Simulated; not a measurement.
# N8, r2SCAN: a self-consistent calculation at fixed positions

Program: an electronic-structure code (development build), plane waves with its own PAW datasets. The cell is strained, with displaced atoms. It was generated, and needn't be a real material.

## Input

Lengths are in Å, energies in eV and positions fractional. Keys for the starting density, mixing and convergence are left out.

```yaml
crystal:
  lattice:
    - [5.88441774, -0.02190687, 0.0145201]
    - [-0.02190687, 5.76476184, 0.03984035]
    - [0.0145201, 0.03984035, 5.79167061]
  atoms:
    - { symbol: "N", position: [0.06350892, 0.06568495, 0.06710067] }
    - { symbol: "N", position: [0.4569997, 0.94132875, 0.55277447] }
    - { symbol: "N", position: [0.55169509, 0.43393027, 0.93999562] }
    - { symbol: "N", position: [0.95662212, 0.55617318, 0.44999854] }
    - { symbol: "N", position: [0.94357782, 0.94752267, 0.93951785] }
    - { symbol: "N", position: [0.56023222, 0.05205121, 0.45041039] }
    - { symbol: "N", position: [0.45585666, 0.54916893, 0.06416325] }
    - { symbol: "N", position: [0.05052237, 0.45047496, 0.56534722] }
kpoints:
  mp_grid: { grid: [3, 3, 3], shift: [0.5, 0.0, 0.0] }
magnetization:
  spin_polarized: false
scf:
  occupations: { method: fermi_dirac }
  lower_state_search: "off"
hamiltonian:
  pseudopotentials: { kind: paw }
  xc: r2scan
basis:
  ecutwfc: 500
```

## Result

- Free energy: -3077.1914 eV per cell, -384.6489 eV per atom (its zero depends on the PAW datasets)
- Energy extrapolated to zero smearing: -3077.1914 eV per cell
- Valence electrons: 40
- k-points at the start of the run: 14
- Spin: not polarised

Electrons near each atom are the smooth valence density's integral over a sphere (radii in Å: N 1.02). The spheres may overlap, only waves up to 11 Å⁻¹ are summed, and the values aren't ionic charges.

| Atom | Electrons |
|---|---|
| N 1 | 5.06 |
| N 2 | 5.72 |
| N 3 | 5.39 |
| N 4 | 5.69 |
| N 5 | 5.06 |
| N 6 | 5.72 |
| N 7 | 5.39 |
| N 8 | 5.69 |

Long-wave Fourier components of the smooth valence density, as its integral over the cell times exp(-iG·r), in electrons:

| h k l | d, Å | Re | Im |
|---|---|---|---|
| 1 0 0 | 5.884 | -0.15 | 0.28 |
| 0 0 1 | 5.791 | -0.39 | 0.21 |
| 0 1 0 | 5.764 | -0.09 | -0.43 |
| 1 0 1 | 4.138 | -0.57 | -0.02 |
| 1 -1 0 | 4.133 | -0.27 | 0.29 |
| 1 0 -1 | 4.117 | 0.17 | -0.42 |
| 0 1 1 | 4.114 | -0.13 | -1.20 |
| 1 1 0 | 4.102 | -0.46 | 0.41 |
| 0 1 -1 | 4.058 | -0.16 | -0.70 |
| 1 -1 -1 | 3.374 | 23.4 | -0.07 |
| 1 1 1 | 3.369 | 22.3 | -1.03 |
| 1 -1 1 | 3.354 | 23.4 | -1.36 |
| 1 1 -1 | 3.327 | 23.2 | -0.05 |
| 2 0 0 | 2.942 | 20.0 | -1.23 |

This state isn't known to be the ground state.
